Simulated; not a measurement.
# F6PdZn, PBE: a self-consistent calculation at fixed positions

Program: an electronic-structure code (development build), plane waves with its own PAW datasets. The cell is disordered. It was generated, and needn't be a real material.

## Input

Lengths are in Å, energies in eV and positions fractional. Keys for the starting density, mixing and convergence are left out.

```yaml
crystal:
  lattice:
    - [5.543955, -0.103305, -0.9248]
    - [0.823193, 4.642069, 1.016828]
    - [0.228284, 0.391133, 4.074903]
  atoms:
    - { symbol: F, position: [0.793836, 0.401605, 0.604048] }
    - { symbol: F, position: [0.739938, 0.038396, 0.506807] }
    - { symbol: F, position: [0.558838, 0.001214, 0.089956] }
    - { symbol: F, position: [0.4436, 0.390603, 0.335871] }
    - { symbol: F, position: [0.084997, 0.475298, 0.850576] }
    - { symbol: F, position: [0.81821, 0.41832, 0.124891] }
    - { symbol: Pd, position: [0.030154, 0.918262, 0.09168] }
    - { symbol: Zn, position: [0.447972, 0.702688, 0.720968] }
kpoints:
  mp_grid: { grid: [3, 4, 5], shift: [0.0, 0.5, 0.5] }
magnetization:
  spin_polarized: false
scf:
  occupations: { method: fermi_dirac }
  lower_state_search: "off"
hamiltonian:
  pseudopotentials: { kind: paw }
  xc: pbe
basis:
  ecutwfc: 420
```

## Result

- Free energy: -15126.2324 eV per cell, -1890.7790 eV per atom (its zero depends on the PAW datasets)
- Energy extrapolated to zero smearing: -15126.0053 eV per cell
- Valence electrons: 72
- k-points at the start of the run: 30
- Spin: not polarised

Electrons near each atom are the smooth valence density's integral over a sphere (radii in Å: F 0.96, Pd 1.40, Zn 1.40). The spheres may overlap, only waves up to 11 Å⁻¹ are summed, and the values aren't ionic charges.

| Atom | Electrons |
|---|---|
| F 1 | 6.44 |
| F 2 | 6.49 |
| F 3 | 6.52 |
| F 4 | 6.51 |
| F 5 | 6.50 |
| F 6 | 6.48 |
| Pd 7 | 16.57 |
| Zn 8 | 10.48 |

Long-wave Fourier components of the smooth valence density, as its integral over the cell times exp(-iG·r), in electrons:

| h k l | d, Å | Re | Im |
|---|---|---|---|
| 1 0 0 | 5.516 | 2.76 | 9.13 |
| 0 1 0 | 4.526 | 0.48 | 3.29 |
| 0 0 1 | 3.850 | 8.71 | -2.18 |
| 1 1 0 | 3.808 | 13.5 | 0.84 |
| 0 1 1 | 3.565 | 0.99 | -4.49 |
| 1 0 -1 | 3.415 | 10.5 | -2.58 |
| 1 -1 0 | 3.254 | -5.62 | 3.03 |
| 1 -1 -1 | 3.020 | 15.8 | 1.66 |
| 1 1 1 | 2.970 | 8.63 | -4.37 |
| 1 0 1 | 2.950 | 15.6 | -9.98 |
| 2 0 0 | 2.758 | 13.8 | 2.10 |
| 0 1 -1 | 2.549 | 12.9 | 15.0 |
| 2 1 0 | 2.542 | 8.14 | 0.75 |
| 1 1 -1 | 2.504 | -12.3 | 2.94 |

This state isn't known to be the ground state.
